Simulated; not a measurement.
# Ti2O2Br2C, r2SCAN: a self-consistent calculation at fixed positions

Program: an electronic-structure code (development build), plane waves with its own PAW datasets. The cell is a crystal's, with a point defect. It was generated, and needn't be a real material.

## Input

Lengths are in Å, energies in eV and positions fractional. Keys for the starting density, mixing and convergence are left out.

```yaml
crystal:
  lattice:
    - [3.879663, 0.048838, -0.089518]
    - [0.044969, 3.587643, -0.047034]
    - [-0.20161, -0.115042, 8.897927]
  atoms:
    - { symbol: Ti, position: [0.239834, 0.780653, 0.107051] }
    - { symbol: Ti, position: [0.762414, 0.191859, 0.897115] }
    - { symbol: O, position: [0.264482, 0.263239, 0.961313] }
    - { symbol: O, position: [0.793347, 0.737314, 0.062376] }
    - { symbol: Br, position: [0.234204, 0.307706, 0.319541] }
    - { symbol: Br, position: [0.726985, 0.762084, 0.679475] }
    - { symbol: C, position: [0.285373, 0.272636, 0.638873] }
kpoints:
  mp_grid: { grid: [5, 5, 2], shift: [0.5, 0.5, 0.5] }
magnetization:
  spin_polarized: false
scf:
  occupations: { method: methfessel_paxton, width: 0.0135 }
  lower_state_search: "off"
hamiltonian:
  pseudopotentials: { kind: paw }
  xc: r2scan
basis:
  ecutwfc: 500
```

## Result

- Free energy: -11983.9103 eV per cell, -1711.9872 eV per atom (its zero depends on the PAW datasets)
- Energy extrapolated to zero smearing: -11983.9102 eV per cell
- Valence electrons: 54
- k-points at the start of the run: 25
- Spin: not polarised

Electrons near each atom are the smooth valence density's integral over a sphere (radii in Å: Ti 1.40, O 0.95, Br 1.40, C 1.06). The spheres may overlap, only waves up to 11 Å⁻¹ are summed, and the values aren't ionic charges.

| Atom | Electrons |
|---|---|
| Ti 1 | 11.35 |
| Ti 2 | 10.97 |
| O 3 | 5.72 |
| O 4 | 5.78 |
| Br 5 | 6.13 |
| Br 6 | 6.09 |
| C 7 | 3.07 |

Long-wave Fourier components of the smooth valence density, as its integral over the cell times exp(-iG·r), in electrons:

| h k l | d, Å | Re | Im |
|---|---|---|---|
| 0 0 1 | 8.889 | 20.7 | 1.77 |
| 0 0 2 | 4.444 | 6.45 | -4.28 |
| 1 0 0 | 3.876 | 1.39 | -3.03 |
| 1 0 -1 | 3.613 | 13.9 | 3.23 |
| 0 1 0 | 3.586 | 2.26 | -2.21 |
| 1 0 1 | 3.495 | -9.20 | -0.44 |
| 0 1 -1 | 3.355 | -4.76 | -0.50 |
| 0 1 1 | 3.297 | 11.3 | 3.31 |
| 1 0 -2 | 2.989 | 7.50 | -0.07 |
| 0 0 3 | 2.963 | 6.51 | 0.16 |
| 1 0 2 | 2.858 | -5.67 | -0.19 |
| 0 1 -2 | 2.826 | -18.6 | -1.28 |
| 0 1 2 | 2.757 | 20.0 | 0.03 |
| 1 1 0 | 2.664 | -1.49 | 3.73 |

This state isn't known to be the ground state.
